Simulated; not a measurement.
# CsCdBr3, PBE: a self-consistent calculation at fixed positions

Program: an electronic-structure code (development build), plane waves with its own PAW datasets. The cell is strained, with displaced atoms. It was generated, and needn't be a real material.

## Input

Lengths are in Å, energies in eV and positions fractional. Keys for the starting density, mixing and convergence are left out.

```yaml
crystal:
  lattice:
    - [5.536763, 0.010931, 0.026675]
    - [0.010931, 5.383342, -0.024285]
    - [0.026675, -0.024285, 5.449027]
  atoms:
    - { symbol: Cs, position: [0.978913, 0.004645, 0.013848] }
    - { symbol: Cd, position: [0.493305, 0.493196, 0.491886] }
    - { symbol: Br, position: [0.986182, 0.478797, 0.503778] }
    - { symbol: Br, position: [0.52139, 0.949636, 0.48696] }
    - { symbol: Br, position: [0.501177, 0.530454, 0.974689] }
kpoints:
  mp_grid: { grid: [3, 4, 4], shift: [0.5, 0.5, 0.0] }
magnetization:
  spin_polarized: false
scf:
  occupations: { method: fermi_dirac }
  lower_state_search: "off"
hamiltonian:
  pseudopotentials: { kind: paw }
  xc: pbe
basis:
  ecutwfc: 420
```

## Result

- Free energy: -22280.5866 eV per cell, -4456.1173 eV per atom (its zero depends on the PAW datasets)
- Energy extrapolated to zero smearing: -22280.5865 eV per cell
- Valence electrons: 50
- k-points at the start of the run: 24
- Spin: not polarised

Electrons near each atom are the smooth valence density's integral over a sphere (radii in Å: Cs 1.40, Cd 1.40, Br 1.40). The spheres may overlap, only waves up to 11 Å⁻¹ are summed, and the values aren't ionic charges.

| Atom | Electrons |
|---|---|
| Cs 1 | 6.68 |
| Cd 2 | 18.68 |
| Br 3 | 6.11 |
| Br 4 | 6.17 |
| Br 5 | 6.12 |

Long-wave Fourier components of the smooth valence density, as its integral over the cell times exp(-iG·r), in electrons:

| h k l | d, Å | Re | Im |
|---|---|---|---|
| 1 0 0 | 5.537 | -16.6 | 1.35 |
| 0 0 1 | 5.449 | -16.6 | -0.87 |
| 0 1 0 | 5.383 | -16.6 | 1.09 |
| 1 0 1 | 3.902 | 15.7 | 0.51 |
| 1 1 0 | 3.867 | 15.7 | -0.74 |
| 1 0 -1 | 3.865 | 15.5 | 0.19 |
| 1 -1 0 | 3.852 | 15.9 | 3.49 |
| 0 1 -1 | 3.847 | 15.9 | 1.23 |
| 0 1 1 | 3.812 | 15.7 | -0.12 |
| 1 -1 1 | 3.165 | -1.46 | -0.76 |
| 1 1 1 | 3.154 | -1.16 | -0.47 |
| 1 1 -1 | 3.153 | -1.47 | 0.14 |
| 1 -1 -1 | 3.126 | -1.76 | -0.09 |
| 2 0 0 | 2.768 | 22.2 | 1.47 |

This state isn't known to be the ground state.
